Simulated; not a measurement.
# Rb3Al7Te2, r2SCAN: a self-consistent calculation at fixed positions

Program: an electronic-structure code (development build), plane waves with its own PAW datasets. The cell is a known structure type with other elements put in, at an estimated volume. It was generated, and needn't be a real material.

## Input

Lengths are in Å, energies in eV and positions fractional. Keys for the starting density, mixing and convergence are left out.

```yaml
crystal:
  lattice:
    - [3.128322, 5.418406, 0.0]
    - [-3.128322, 5.418406, 0.0]
    - [0.0, -3.612271, 9.951487]
  atoms:
    - { symbol: Rb, position: [0.1429, 0.1429, 0.4287] }
    - { symbol: Rb, position: [0.8571, 0.8571, 0.5713] }
    - { symbol: Al, position: [0.581, 0.581, 0.254] }
    - { symbol: Al, position: [0.092, 0.581, 0.254] }
    - { symbol: Al, position: [0.581, 0.092, 0.254] }
    - { symbol: Al, position: [0.908, 0.419, 0.746] }
    - { symbol: Al, position: [0.419, 0.419, 0.746] }
    - { symbol: Al, position: [0.419, 0.908, 0.746] }
    - { symbol: Al, position: [0.5, 0.5, 0.5] }
    - { symbol: Rb, position: [0.0, 0.0, 0.0] }
    - { symbol: Te, position: [0.3356, 0.3356, 0.0068] }
    - { symbol: Te, position: [0.6644, 0.6644, 0.9932] }
kpoints:
  mp_grid: { grid: [4, 4, 2], shift: [0.5, 0.5, 0.0] }
magnetization:
  spin_polarized: false
scf:
  occupations: { method: fermi_dirac, width: 0.058 }
  lower_state_search: "off"
hamiltonian:
  pseudopotentials: { kind: paw }
  xc: r2scan
basis:
  ecutwfc: 500
```

## Result

- Free energy: -27604.8200 eV per cell, -2300.4017 eV per atom (its zero depends on the PAW datasets)
- Energy extrapolated to zero smearing: -27604.7898 eV per cell
- Valence electrons: 80
- k-points at the start of the run: 12
- Spin: not polarised

Electrons near each atom are the smooth valence density's integral over a sphere (radii in Å: Rb 1.40, Al 1.40, Te 1.40). The spheres may overlap, only waves up to 11 Å⁻¹ are summed, and the values aren't ionic charges.

| Atom | Electrons |
|---|---|
| Rb 1 | 7.52 |
| Rb 2 | 7.52 |
| Al 3 | 1.74 |
| Al 4 | 1.75 |
| Al 5 | 1.75 |
| Al 6 | 1.75 |
| Al 7 | 1.74 |
| Al 8 | 1.75 |
| Al 9 | 1.82 |
| Rb 10 | 7.49 |
| Te 11 | 14.10 |
| Te 12 | 14.10 |

Long-wave Fourier components of the smooth valence density, as its integral over the cell times exp(-iG·r), in electrons:

| h k l | d, Å | Re | Im |
|---|---|---|---|
| 0 0 1 | 9.951 | 20.6 | 0.00 |
| 0 1 0 | 5.331 | -3.48 | 0.00 |
| 1 0 0 | 5.331 | -3.48 | 0.00 |
| 1 1 -1 | 5.331 | -3.50 | 0.00 |
| 0 1 -1 | 5.093 | -8.34 | 0.00 |
| 1 0 -1 | 5.093 | -8.34 | 0.00 |
| 1 1 0 | 5.093 | -8.37 | 0.00 |
| 0 0 2 | 4.976 | 32.2 | 0.00 |
| 0 1 1 | 4.385 | -15.4 | 0.00 |
| 1 0 1 | 4.385 | -15.4 | 0.00 |
| 1 1 -2 | 4.385 | -15.4 | 0.00 |
| 0 1 -2 | 4.013 | -6.07 | 0.00 |
| 1 0 -2 | 4.013 | -6.07 | 0.00 |
| 1 1 1 | 4.013 | -6.08 | 0.00 |

This state isn't known to be the ground state.
